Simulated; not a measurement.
# N8Zn4Ge4, r2SCAN: a self-consistent calculation at fixed positions

Program: an electronic-structure code (development build), plane waves with its own PAW datasets. The cell is a slab in vacuum. It was generated, and needn't be a real material.

## Input

Lengths are in Å, energies in eV and positions fractional. Keys for the starting density, mixing and convergence are left out.

```yaml
crystal:
  lattice:
    - [5.453792, 0.0, 0.0]
    - [-0.187464, 6.536866, 0.0]
    - [0.0, 0.0, 16.613912]
  atoms:
    - { symbol: "N", position: [0.092766, 0.135335, 0.217634] }
    - { symbol: "N", position: [0.890685, 0.866654, 0.06504] }
    - { symbol: "N", position: [0.418762, 0.599875, 0.061319] }
    - { symbol: "N", position: [0.523224, 0.360547, 0.226694] }
    - { symbol: Zn, position: [0.055853, 0.59592, 0.098627] }
    - { symbol: Zn, position: [0.911363, 0.405915, 0.252789] }
    - { symbol: Zn, position: [0.429097, 0.132856, 0.249377] }
    - { symbol: Zn, position: [0.626259, 0.906226, 0.114706] }
    - { symbol: Ge, position: [0.104991, 0.09977, 0.097421] }
    - { symbol: Ge, position: [0.948109, 0.870941, 0.246321] }
    - { symbol: Ge, position: [0.472205, 0.640048, 0.273825] }
    - { symbol: Ge, position: [0.550633, 0.389119, 0.101767] }
    - { symbol: "N", position: [0.105404, 0.629066, 0.219951] }
    - { symbol: "N", position: [0.904426, 0.365966, 0.052497] }
    - { symbol: "N", position: [0.425928, 0.120369, 0.056496] }
    - { symbol: "N", position: [0.646198, 0.870409, 0.219109] }
kpoints:
  mp_grid: { grid: [4, 3, 1], shift: [0.5, 0.0, 0.0] }
magnetization:
  spin_polarized: false
scf:
  occupations: { method: fermi_dirac }
  lower_state_search: "off"
hamiltonian:
  pseudopotentials: { kind: paw }
  xc: r2scan
basis:
  ecutwfc: 500
```

## Result

- Free energy: -33581.1443 eV per cell, -2098.8215 eV per atom (its zero depends on the PAW datasets)
- Energy extrapolated to zero smearing: -33581.0126 eV per cell
- Valence electrons: 144
- k-points at the start of the run: 6
- Spin: not polarised

Electrons near each atom are the smooth valence density's integral over a sphere (radii in Å: N 1.02, Zn 1.40, Ge 1.40). The spheres may overlap, only waves up to 11 Å⁻¹ are summed, and the values aren't ionic charges.

| Atom | Electrons |
|---|---|
| N 1 | 4.92 |
| N 2 | 4.88 |
| N 3 | 4.80 |
| N 4 | 5.11 |
| Zn 5 | 11.90 |
| Zn 6 | 11.54 |
| Zn 7 | 12.50 |
| Zn 8 | 12.69 |
| Ge 9 | 13.43 |
| Ge 10 | 13.98 |
| Ge 11 | 13.05 |
| Ge 12 | 13.77 |
| N 13 | 4.93 |
| N 14 | 4.65 |
| N 15 | 4.77 |
| N 16 | 5.24 |

Long-wave Fourier components of the smooth valence density, as its integral over the cell times exp(-iG·r), in electrons:

| h k l | d, Å | Re | Im |
|---|---|---|---|
| 0 0 1 | 16.614 | 61.1 | -108 |
| 0 0 2 | 8.307 | -38.3 | -62.7 |
| 0 1 0 | 6.537 | -0.89 | 0.79 |
| 0 1 1 | 6.083 | 4.45 | -4.41 |
| 0 1 -1 | 6.083 | -1.46 | -4.81 |
| 0 0 3 | 5.538 | -12.6 | 1.67 |
| 1 0 0 | 5.452 | -1.32 | 3.19 |
| 1 0 1 | 5.180 | 5.51 | 2.56 |
| 1 0 -1 | 5.180 | -0.54 | -0.88 |
| 0 1 2 | 5.137 | -5.28 | -10.4 |
| 0 1 -2 | 5.137 | 3.99 | -2.12 |
| 1 0 2 | 4.558 | 3.64 | -6.15 |
| 1 0 -2 | 4.558 | 0.58 | 0.98 |
| 1 -1 0 | 4.247 | 11.9 | -5.74 |

This state isn't known to be the ground state.
